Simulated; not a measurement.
# Hg2Tb2, a composed functional: a self-consistent calculation at fixed positions

Program: an electronic-structure code (development build), plane waves with its own PAW datasets. The cell is a slab in vacuum. It was generated, and needn't be a real material.

## Input

Lengths are in Å, energies in eV and positions fractional. Keys for the starting density, mixing and convergence are left out.

```yaml
crystal:
  lattice:
    - [3.732797, 0.0, 0.0]
    - [-0.004255, -3.695422, 0.0]
    - [0.0, 0.0, 22.99633538]
  atoms:
    - { symbol: Hg, position: [0.516408, 0.450605, 0.45419526] }
    - { symbol: Hg, position: [0.470984, 0.488821, 0.63037589] }
    - { symbol: Tb, position: [0.026505, 0.981459, 0.36962411] }
    - { symbol: Tb, position: [0.035975, 0.935758, 0.55708612] }
kpoints:
  mp_grid: { grid: [5, 5, 1], shift: [0.0, 0.5, 0.0] }
magnetization:
  spin_polarized: false
scf:
  occupations: { method: fermi_dirac, width: 0.025 }
  lower_state_search: "off"
hamiltonian:
  pseudopotentials: { kind: paw }
  xc: { exchange: r2scan, correlation: pbe }
efield:
  axis: 3
  dipole_correction: true
  amplitude: 0.292
basis:
  ecutwfc: 500
```

## Result

- Free energy: -47551.8219 eV per cell, -11887.9555 eV per atom (its zero depends on the PAW datasets)
- Energy extrapolated to zero smearing: -47551.8004 eV per cell
- Valence electrons: 78
- k-points at the start of the run: 13
- Spin: not polarised

Electrons near each atom are the smooth valence density's integral over a sphere (radii in Å: Hg 1.40, Tb 1.40). The spheres may overlap, only waves up to 11 Å⁻¹ are summed, and the values aren't ionic charges.

| Atom | Electrons |
|---|---|
| Hg 1 | 18.61 |
| Hg 2 | 18.61 |
| Tb 3 | 16.67 |
| Tb 4 | 16.73 |

Long-wave Fourier components of the smooth valence density, as its integral over the cell times exp(-iG·r), in electrons:

| h k l | d, Å | Re | Im |
|---|---|---|---|
| 0 0 1 | 22.996 | -62.9 | 1.70 |
| 0 0 2 | 11.498 | 27.4 | -2.55 |
| 0 0 3 | 7.665 | 7.39 | 1.84 |
| 0 0 4 | 5.749 | -23.9 | 0.29 |
| 0 0 5 | 4.599 | 19.2 | -2.76 |
| 0 0 6 | 3.833 | -4.20 | 4.53 |
| 1 0 0 | 3.733 | -2.91 | -6.34 |
| 0 1 0 | 3.695 | -3.15 | 1.27 |
| 1 0 1 | 3.685 | 4.50 | -6.44 |
| 1 0 -1 | 3.685 | 0.84 | 15.7 |
| 0 1 1 | 3.649 | 1.58 | -12.7 |
| 0 1 -1 | 3.649 | 4.10 | 10.8 |
| 1 0 2 | 3.550 | -5.41 | 9.83 |
| 1 0 -2 | 3.550 | 0.94 | -11.2 |

This state isn't known to be the ground state.
